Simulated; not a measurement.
# Ag8S4, r2SCAN: a self-consistent calculation at fixed positions

Program: an electronic-structure code (development build), plane waves with its own PAW datasets. The cell is strained, with displaced atoms. It was generated, and needn't be a real material.

## Input

Lengths are in Å, energies in eV and positions fractional. Keys for the starting density, mixing and convergence are left out.

```yaml
crystal:
  lattice:
    - [4.263094, 0.011377, 0.032834]
    - [0.018634, 6.973183, -0.012567]
    - [-1.782501, -0.018243, 7.363052]
  atoms:
    - { symbol: Ag, position: [0.752921, 0.018716, 0.307947] }
    - { symbol: Ag, position: [0.717546, 0.515474, 0.186624] }
    - { symbol: Ag, position: [0.236873, 0.999898, 0.693691] }
    - { symbol: Ag, position: [0.272667, 0.487667, 0.80231] }
    - { symbol: Ag, position: [0.298761, 0.328796, 0.446507] }
    - { symbol: Ag, position: [0.204619, 0.829571, 0.057328] }
    - { symbol: Ag, position: [0.732555, 0.674686, 0.564085] }
    - { symbol: Ag, position: [0.790204, 0.171611, 0.930805] }
    - { symbol: S, position: [0.368144, 0.245088, 0.126803] }
    - { symbol: S, position: [0.130887, 0.73586, 0.367242] }
    - { symbol: S, position: [0.645186, 0.767252, 0.864131] }
    - { symbol: S, position: [0.869421, 0.267316, 0.61823] }
kpoints:
  mp_grid: { grid: [4, 3, 3], shift: [0.5, 0.0, 0.5] }
magnetization:
  spin_polarized: false
scf:
  occupations: { method: fermi_dirac, width: 0.0965 }
  lower_state_search: "off"
hamiltonian:
  pseudopotentials: { kind: paw }
  xc: r2scan
basis:
  ecutwfc: 500
```

## Result

- Free energy: -64455.9095 eV per cell, -5371.3258 eV per atom (its zero depends on the PAW datasets)
- Energy extrapolated to zero smearing: -64455.9089 eV per cell
- Valence electrons: 176
- k-points at the start of the run: 18
- Spin: not polarised

Electrons near each atom are the smooth valence density's integral over a sphere (radii in Å: Ag 1.40, S 1.32). The spheres may overlap, only waves up to 11 Å⁻¹ are summed, and the values aren't ionic charges.

| Atom | Electrons |
|---|---|
| Ag 1 | 18.05 |
| Ag 2 | 18.09 |
| Ag 3 | 18.08 |
| Ag 4 | 18.06 |
| Ag 5 | 18.10 |
| Ag 6 | 18.06 |
| Ag 7 | 18.09 |
| Ag 8 | 18.05 |
| S 9 | 5.44 |
| S 10 | 5.40 |
| S 11 | 5.43 |
| S 12 | 5.48 |

Long-wave Fourier components of the smooth valence density, as the integral over the cell of the density times exp(-iG·r), in electrons:

| h k l | d, Å | Re | Im |
|---|---|---|---|
| 0 0 1 | 7.377 | -0.51 | 2.65 |
| 0 1 0 | 6.973 | 0.09 | -1.58 |
| 0 1 -1 | 5.077 | 5.27 | 1.39 |
| 0 1 1 | 5.058 | 7.83 | 1.60 |
| 1 0 0 | 4.151 | -1.57 | 0.83 |
| 1 0 -1 | 4.031 | -21.8 | -2.46 |
| 0 0 2 | 3.688 | -2.43 | -1.23 |
| 1 1 0 | 3.574 | 10.4 | 3.09 |
| 1 -1 0 | 3.560 | 13.1 | -2.56 |
| 1 1 -1 | 3.499 | 27.8 | -0.43 |
| 0 2 0 | 3.486 | 10.9 | -2.69 |
| 1 -1 -1 | 3.481 | -23.8 | -1.08 |
| 1 0 1 | 3.310 | 27.9 | 2.39 |
| 0 1 -2 | 3.265 | -24.0 | -2.41 |

This state isn't known to be the ground state.
